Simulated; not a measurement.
# SnB2O6Hf, BLYP: a self-consistent calculation at fixed positions

Program: an electronic-structure code (development build), plane waves with its own PAW datasets. The cell is a known structure type with other elements put in, at an estimated volume. It was generated, and needn't be a real material.

## Input

Lengths are in Å, energies in eV and positions fractional. Keys for the starting density, mixing and convergence are left out.

```yaml
crystal:
  lattice:
    - [2.387521, 4.135306, 0.0]
    - [-2.387521, 4.135306, 0.0]
    - [-2.387521, 1.378432, 5.04861]
  atoms:
    - { symbol: Sn, position: [0.5, 0.0, 0.5] }
    - { symbol: B, position: [0.27, 0.46, 0.81] }
    - { symbol: B, position: [0.73, 0.54, 0.19] }
    - { symbol: O, position: [0.524, 0.243, 0.735] }
    - { symbol: O, position: [0.233, 0.789, 0.735] }
    - { symbol: O, position: [0.978, 0.498, 0.735] }
    - { symbol: O, position: [0.476, 0.757, 0.265] }
    - { symbol: O, position: [0.767, 0.211, 0.265] }
    - { symbol: O, position: [0.022, 0.502, 0.265] }
    - { symbol: Hf, position: [0.0, 0.0, 0.0] }
kpoints:
  mp_grid: { grid: [5, 5, 4], shift: [0.0, 0.0, 0.5] }
magnetization:
  spin_polarized: false
scf:
  occupations: { method: fermi_dirac, width: 0.068 }
  lower_state_search: "off"
hamiltonian:
  pseudopotentials: { kind: paw }
  xc: blyp
basis:
  ecutwfc: 420
```

## Result

- Free energy: -25519.0638 eV per cell, -2551.9064 eV per atom (its zero depends on the PAW datasets)
- Energy extrapolated to zero smearing: -25519.0595 eV per cell
- Valence electrons: 82
- k-points at the start of the run: 50
- Spin: not polarised

Electrons near each atom are the smooth valence density's integral over a sphere (radii in Å: Sn 1.40, B 1.15, O 0.95, Hf 1.40). The spheres may overlap, only waves up to 11 Å⁻¹ are summed, and the values aren't ionic charges.

| Atom | Electrons |
|---|---|
| Sn 1 | 12.53 |
| B 2 | 5.63 |
| B 3 | 5.63 |
| O 4 | 5.96 |
| O 5 | 5.96 |
| O 6 | 5.96 |
| O 7 | 5.96 |
| O 8 | 5.96 |
| O 9 | 5.96 |
| Hf 10 | 24.09 |

Long-wave Fourier components of the smooth valence density, as its integral over the cell times exp(-iG·r), in electrons:

| h k l | d, Å | Re | Im |
|---|---|---|---|
| 0 0 1 | 5.049 | 9.21 | 0.00 |
| 1 1 0 | 3.989 | 10.9 | 0.00 |
| 0 1 1 | 3.989 | 10.9 | 0.00 |
| 1 0 0 | 3.989 | 10.9 | 0.00 |
| 0 1 0 | 3.629 | 18.5 | 0.00 |
| 1 0 -1 | 3.629 | 18.5 | 0.00 |
| 1 1 1 | 3.629 | 18.5 | 0.00 |
| 1 1 -1 | 2.793 | 32.0 | 0.00 |
| 0 1 2 | 2.793 | 32.0 | 0.00 |
| 1 0 1 | 2.793 | 32.0 | 0.00 |
| 0 0 2 | 2.524 | -2.59 | 0.00 |
| 0 1 -1 | 2.444 | 7.40 | 0.00 |
| 1 0 -2 | 2.444 | 7.40 | 0.00 |
| 1 1 2 | 2.444 | 7.40 | 0.00 |

This state isn't known to be the ground state.
